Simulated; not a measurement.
# I2La2, a composed functional: a self-consistent calculation at fixed positions

Program: an electronic-structure code (development build), plane waves with its own PAW datasets. The cell matches entry 4343902 of the Crystallography Open Database, at 0.988 times its volume per atom.

## Input

Lengths are in Å, energies in eV and positions fractional. Keys for the starting density, mixing and convergence are left out.

```yaml
crystal:
  lattice:
    - [3.912712, 0.0, 0.0]
    - [-1.956356, 3.388511, 0.0]
    - [0.0, 0.0, 9.671247]
  atoms:
    - { symbol: I, position: [0.3333, 0.6667, 0.25] }
    - { symbol: I, position: [0.6666, 0.3333, 0.75] }
    - { symbol: La, position: [0.0, 0.0, 0.0] }
    - { symbol: La, position: [0.0, 0.0, 0.5] }
kpoints:
  mp_grid: { grid: [5, 5, 2], shift: [0.0, 0.0, 0.0] }
magnetization:
  spin_polarized: false
scf:
  occupations: { method: fermi_dirac }
  lower_state_search: "off"
hamiltonian:
  pseudopotentials: { kind: paw }
  xc:
    exchange: { pbe: { weight: 1.0, kappa: 0.776, mu: 0.2652 } }
    correlation: pbesol
basis:
  ecutwfc: 420
```

## Result

- Free energy: -27740.6482 eV per cell, -6935.1621 eV per atom (its zero depends on the PAW datasets)
- Energy extrapolated to zero smearing: -27740.5932 eV per cell
- Valence electrons: 56
- k-points at the start of the run: 18
- Spin: not polarised

Electrons near each atom are the smooth valence density's integral over a sphere (radii in Å: I 1.40, La 1.40). The spheres may overlap, only waves up to 11 Å⁻¹ are summed, and the values aren't ionic charges.

| Atom | Electrons |
|---|---|
| I 1 | 15.20 |
| I 2 | 15.20 |
| La 3 | 8.29 |
| La 4 | 8.29 |

Long-wave Fourier components of the smooth valence density, as its integral over the cell times exp(-iG·r), in electrons:

| h k l | d, Å | Re | Im |
|---|---|---|---|
| 0 0 2 | 4.836 | -12.8 | 0.00 |
| 0 1 0 | 3.389 | -1.61 | 0.00 |
| 1 0 0 | 3.389 | -1.61 | 0.00 |
| 1 -1 0 | 3.389 | -1.61 | 0.00 |
| 0 1 1 | 3.198 | 18.4 | 0.00 |
| 0 1 -1 | 3.198 | -18.4 | 0.00 |
| 1 0 1 | 3.198 | -18.4 | -0.01 |
| 1 0 -1 | 3.198 | 18.4 | 0.01 |
| 1 -1 1 | 3.198 | 18.4 | 0.01 |
| 1 -1 -1 | 3.198 | -18.4 | -0.01 |
| 0 1 2 | 2.775 | 16.3 | 0.00 |
| 0 1 -2 | 2.775 | 16.3 | 0.00 |
| 1 0 2 | 2.775 | 16.3 | 0.00 |
| 1 0 -2 | 2.775 | 16.3 | 0.00 |

This state isn't known to be the ground state.
